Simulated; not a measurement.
# La3Br3B, BLYP: a self-consistent calculation at fixed positions

Program: an electronic-structure code (development build), plane waves with its own PAW datasets. The cell is a known structure type with other elements put in, at an estimated volume. It was generated, and needn't be a real material.

## Input

Lengths are in Å, energies in eV and positions fractional. Keys for the starting density, mixing and convergence are left out.

```yaml
crystal:
  lattice:
    - [6.051366, 0.0, 0.0]
    - [0.0, 6.051366, 0.0]
    - [0.0, 0.0, 6.051366]
  atoms:
    - { symbol: La, position: [0.5, 0.5, 0.0] }
    - { symbol: La, position: [0.0, 0.5, 0.5] }
    - { symbol: La, position: [0.5, 0.0, 0.5] }
    - { symbol: Br, position: [0.5, 0.0, 0.0] }
    - { symbol: Br, position: [0.0, 0.5, 0.0] }
    - { symbol: Br, position: [0.0, 0.0, 0.5] }
    - { symbol: B, position: [0.5, 0.5, 0.5] }
kpoints:
  mp_grid: { grid: [3, 3, 3], shift: [0.5, 0.5, 0.5] }
magnetization:
  spin_polarized: false
scf:
  occupations: { method: fermi_dirac }
  lower_state_search: "off"
hamiltonian:
  pseudopotentials: { kind: paw }
  xc: blyp
basis:
  ecutwfc: 420
```

## Result

- Free energy: -27356.0086 eV per cell, -3908.0012 eV per atom (its zero depends on the PAW datasets)
- Energy extrapolated to zero smearing: -27355.9303 eV per cell
- Valence electrons: 57
- k-points at the start of the run: 4
- Spin: not polarised

Electrons near each atom are the smooth valence density's integral over a sphere (radii in Å: La 1.40, Br 1.40, B 1.15). The spheres may overlap, only waves up to 11 Å⁻¹ are summed, and the values aren't ionic charges.

| Atom | Electrons |
|---|---|
| La 1 | 8.20 |
| La 2 | 8.20 |
| La 3 | 8.20 |
| Br 4 | 6.19 |
| Br 5 | 6.19 |
| Br 6 | 6.19 |
| B 7 | 2.34 |

Long-wave Fourier components of the smooth valence density, as its integral over the cell times exp(-iG·r), in electrons:

| h k l | d, Å | Re | Im |
|---|---|---|---|
| 0 0 1 | 6.051 | -5.39 | 0.00 |
| 0 1 0 | 6.051 | -5.39 | 0.00 |
| 1 0 0 | 6.051 | -5.39 | 0.00 |
| 0 1 1 | 4.279 | -8.52 | 0.00 |
| 0 1 -1 | 4.279 | -8.52 | 0.00 |
| 1 0 1 | 4.279 | -8.52 | 0.00 |
| 1 0 -1 | 4.279 | -8.52 | 0.00 |
| 1 1 0 | 4.279 | -8.52 | 0.00 |
| 1 -1 0 | 4.279 | -8.52 | 0.00 |
| 1 1 1 | 3.494 | 2.37 | 0.00 |
| 1 1 -1 | 3.494 | 2.37 | 0.00 |
| 1 -1 1 | 3.494 | 2.37 | 0.00 |
| 1 -1 -1 | 3.494 | 2.37 | 0.00 |
| 0 0 2 | 3.026 | 22.4 | 0.00 |

This state isn't known to be the ground state.
